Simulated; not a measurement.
# Y3Tl3NiNaH3, LDA +U: a self-consistent calculation at fixed positions

Program: an electronic-structure code (development build), plane waves with its own PAW datasets. The cell is a stack of two films. It was generated, and needn't be a real material.

## Input

Lengths are in Å, energies in eV and positions fractional. Keys for the starting density, mixing and convergence are left out.

```yaml
crystal:
  lattice:
    - [3.700468, -0.005718, 0.01628]
    - [-0.005718, 3.706833, 0.039282]
    - [0.074862, 0.180635, 16.89858]
  atoms:
    - { symbol: "Y", position: [0.85325, 0.540107, 0.191248] }
    - { symbol: "Y", position: [0.83488, 0.558646, 0.434241] }
    - { symbol: "Y", position: [0.852538, 0.55838, 0.677756] }
    - { symbol: Tl, position: [0.357288, 0.079984, 0.064128] }
    - { symbol: Tl, position: [0.368062, 0.048352, 0.304337] }
    - { symbol: Tl, position: [0.332904, 0.066804, 0.556214] }
    - { symbol: Ni, position: [0.04725, 0.880157, 0.908122] }
    - { symbol: Na, position: [0.575804, 0.341298, 0.821532] }
    - { symbol: H, position: [0.049929, 0.391668, 0.916842] }
    - { symbol: H, position: [0.040896, 0.887592, 0.822287] }
    - { symbol: H, position: [0.526991, 0.877327, 0.910882] }
kpoints:
  mp_grid: { grid: [5, 5, 1], shift: [0.5, 0.0, 0.5] }
magnetization:
  spin_polarized: false
scf:
  occupations: { method: fermi_dirac }
  lower_state_search: "off"
hamiltonian:
  pseudopotentials: { kind: paw }
  xc: lda
  hubbard:
    projectors: all-electron-ortho-atomic
    sites: [{ species: Ni, l: d, u: 3.37, j: 0.87 }]
basis:
  ecutwfc: 420
```

## Result

- Free energy: -51962.4669 eV per cell, -4723.8606 eV per atom (its zero depends on the PAW datasets)
- Energy extrapolated to zero smearing: -51962.3454 eV per cell
- Valence electrons: 102
- k-points at the start of the run: 13
- Spin: not polarised

Electrons near each atom are the smooth valence density's integral over a sphere (radii in Å: Y 1.40, Tl 1.40, Ni 1.38, Na 1.40, H 0.66). The spheres may overlap, only waves up to 11 Å⁻¹ are summed, and the values aren't ionic charges.

| Atom | Electrons |
|---|---|
| Y 1 | 8.82 |
| Y 2 | 8.79 |
| Y 3 | 8.82 |
| Tl 4 | 11.24 |
| Tl 5 | 11.41 |
| Tl 6 | 11.39 |
| Ni 7 | 17.76 |
| Na 8 | 8.39 |
| H 9 | 0.58 |
| H 10 | 0.68 |
| H 11 | 0.58 |

Eigenvalues of the Hubbard occupation matrices (for one spin):

- Ni 7 3d: 0.78 0.80 0.96 0.97 0.98

Long-wave Fourier components of the smooth valence density, as its integral over the cell times exp(-iG·r), in electrons:

| h k l | d, Å | Re | Im |
|---|---|---|---|
| 0 0 1 | 16.895 | 5.84 | 2.42 |
| 0 0 2 | 8.448 | 3.48 | 9.11 |
| 0 0 3 | 5.632 | -5.83 | 15.2 |
| 0 0 4 | 4.224 | -12.1 | -1.47 |
| 0 1 0 | 3.706 | 12.5 | 0.85 |
| 1 0 0 | 3.700 | 4.34 | -5.78 |
| 0 1 1 | 3.636 | 7.13 | 2.01 |
| 1 0 1 | 3.621 | 3.40 | 2.23 |
| 1 0 -1 | 3.608 | 10.9 | -11.9 |
| 0 1 -1 | 3.604 | 13.1 | 5.86 |
| 0 1 2 | 3.421 | 7.29 | 9.52 |
| 1 0 2 | 3.401 | 3.54 | -3.41 |
| 0 0 5 | 3.379 | -14.8 | -6.53 |
| 1 0 -2 | 3.378 | 4.46 | -19.3 |

This state isn't known to be the ground state.
